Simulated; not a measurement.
# La2P2, RPBE: a self-consistent calculation at fixed positions

Program: an electronic-structure code (development build), plane waves with its own PAW datasets. The cell is disordered. It was generated, and needn't be a real material.

## Input

Lengths are in Å, energies in eV and positions fractional. Keys for the starting density, mixing and convergence are left out.

```yaml
crystal:
  lattice:
    - [5.112613, 0.432431, -0.332914]
    - [0.037758, 4.716368, -0.146876]
    - [-0.150196, -0.007697, 4.900277]
  atoms:
    - { symbol: La, position: [0.662393, 0.890768, 0.172356] }
    - { symbol: La, position: [0.247905, 0.49525, 0.770878] }
    - { symbol: P, position: [0.142614, 0.176856, 0.259331] }
    - { symbol: P, position: [0.915974, 0.037807, 0.6949] }
kpoints:
  mp_grid: { grid: [4, 4, 4], shift: [0.0, 0.0, 0.5] }
magnetization:
  spin_polarized: false
scf:
  occupations: { method: fermi_dirac }
  lower_state_search: "off"
hamiltonian:
  pseudopotentials: { kind: paw }
  xc: rpbe
basis:
  ecutwfc: 420
```

## Result

- Free energy: -14039.8207 eV per cell, -3509.9552 eV per atom (its zero depends on the PAW datasets)
- Energy extrapolated to zero smearing: -14039.7620 eV per cell
- Valence electrons: 32
- k-points at the start of the run: 32
- Spin: not polarised

Electrons near each atom are the smooth valence density's integral over a sphere (radii in Å: La 1.40, P 1.39). The spheres may overlap, only waves up to 11 Å⁻¹ are summed, and the values aren't ionic charges.

| Atom | Electrons |
|---|---|
| La 1 | 8.29 |
| La 2 | 8.27 |
| P 3 | 4.45 |
| P 4 | 4.50 |

Long-wave Fourier components of the smooth valence density, as its integral over the cell times exp(-iG·r), in electrons:

| h k l | d, Å | Re | Im |
|---|---|---|---|
| 1 0 0 | 5.097 | 1.72 | -2.14 |
| 0 0 1 | 4.879 | 2.85 | 0.56 |
| 0 1 0 | 4.697 | 3.43 | 0.22 |
| 1 0 -1 | 3.700 | -8.28 | -2.04 |
| 1 1 0 | 3.623 | -3.97 | 5.58 |
| 0 1 -1 | 3.425 | -0.99 | 8.84 |
| 1 0 1 | 3.372 | 3.53 | 3.74 |
| 0 1 1 | 3.343 | 1.57 | -5.18 |
| 1 -1 0 | 3.307 | 4.44 | 11.3 |
| 1 1 -1 | 3.034 | 2.71 | -4.68 |
| 1 1 1 | 2.798 | -6.17 | 5.63 |
| 1 -1 -1 | 2.794 | 0.90 | 2.57 |
| 1 -1 1 | 2.684 | -1.10 | 0.95 |
| 2 0 0 | 2.548 | -4.12 | -2.66 |

This state isn't known to be the ground state.
